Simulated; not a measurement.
# BeSe, PBE: a self-consistent calculation at fixed positions

Program: an electronic-structure code (development build), plane waves with its own PAW datasets. The cell is a known structure type with other elements put in, then strained and with its atoms displaced. It was generated, and needn't be a real material.

## Input

Lengths are in Å, energies in eV and positions fractional. Keys for the starting density, mixing and convergence are left out.

```yaml
crystal:
  lattice:
    - [0.016067, 2.646397, 2.609609]
    - [2.591028, 0.022617, 2.603059]
    - [2.634414, 2.683233, -0.020769]
  atoms:
    - { symbol: Be, position: [0.00619, 0.022943, 0.013688] }
    - { symbol: Se, position: [0.221489, 0.274452, 0.238374] }
kpoints:
  mp_grid: { grid: [6, 6, 6], shift: [0.5, 0.5, 0.5] }
magnetization:
  spin_polarized: false
scf:
  occupations: { method: fermi_dirac }
  lower_state_search: "off"
hamiltonian:
  pseudopotentials: { kind: paw }
  xc: pbe
basis:
  ecutwfc: 420
```

## Result

- Free energy: -5563.2843 eV per cell, -2781.6421 eV per atom (its zero depends on the PAW datasets)
- Energy extrapolated to zero smearing: -5563.2843 eV per cell
- Valence electrons: 18
- k-points at the start of the run: 108
- Spin: not polarised

Electrons near each atom are the smooth valence density's integral over a sphere (radii in Å: Be 1.31, Se 1.40). The spheres may overlap, only waves up to 11 Å⁻¹ are summed, and the values aren't ionic charges.

| Atom | Electrons |
|---|---|
| Be 1 | 2.03 |
| Se 2 | 15.27 |

Long-wave Fourier components of the smooth valence density, as its integral over the cell times exp(-iG·r), in electrons:

| h k l | d, Å | Re | Im |
|---|---|---|---|
| 0 0 1 | 3.070 | 1.37 | -11.1 |
| 1 1 1 | 3.037 | -0.57 | 10.8 |
| 1 0 0 | 3.013 | 2.49 | -10.8 |
| 0 1 0 | 3.003 | -1.15 | -10.9 |
| 1 0 1 | 2.653 | -9.35 | -2.56 |
| 1 1 0 | 2.617 | -9.57 | -0.31 |
| 0 1 1 | 2.604 | -9.52 | 0.71 |
| 1 1 2 | 1.880 | 7.15 | 1.22 |
| 0 1 -1 | 1.868 | 7.06 | -1.61 |
| 2 1 1 | 1.858 | 6.88 | 1.95 |
| 1 0 -1 | 1.855 | 7.18 | 0.77 |
| 1 -1 0 | 1.838 | 6.72 | 2.31 |
| 1 2 1 | 1.836 | 7.02 | -0.38 |
| 1 0 2 | 1.609 | -2.06 | 5.72 |

This state isn't known to be the ground state.
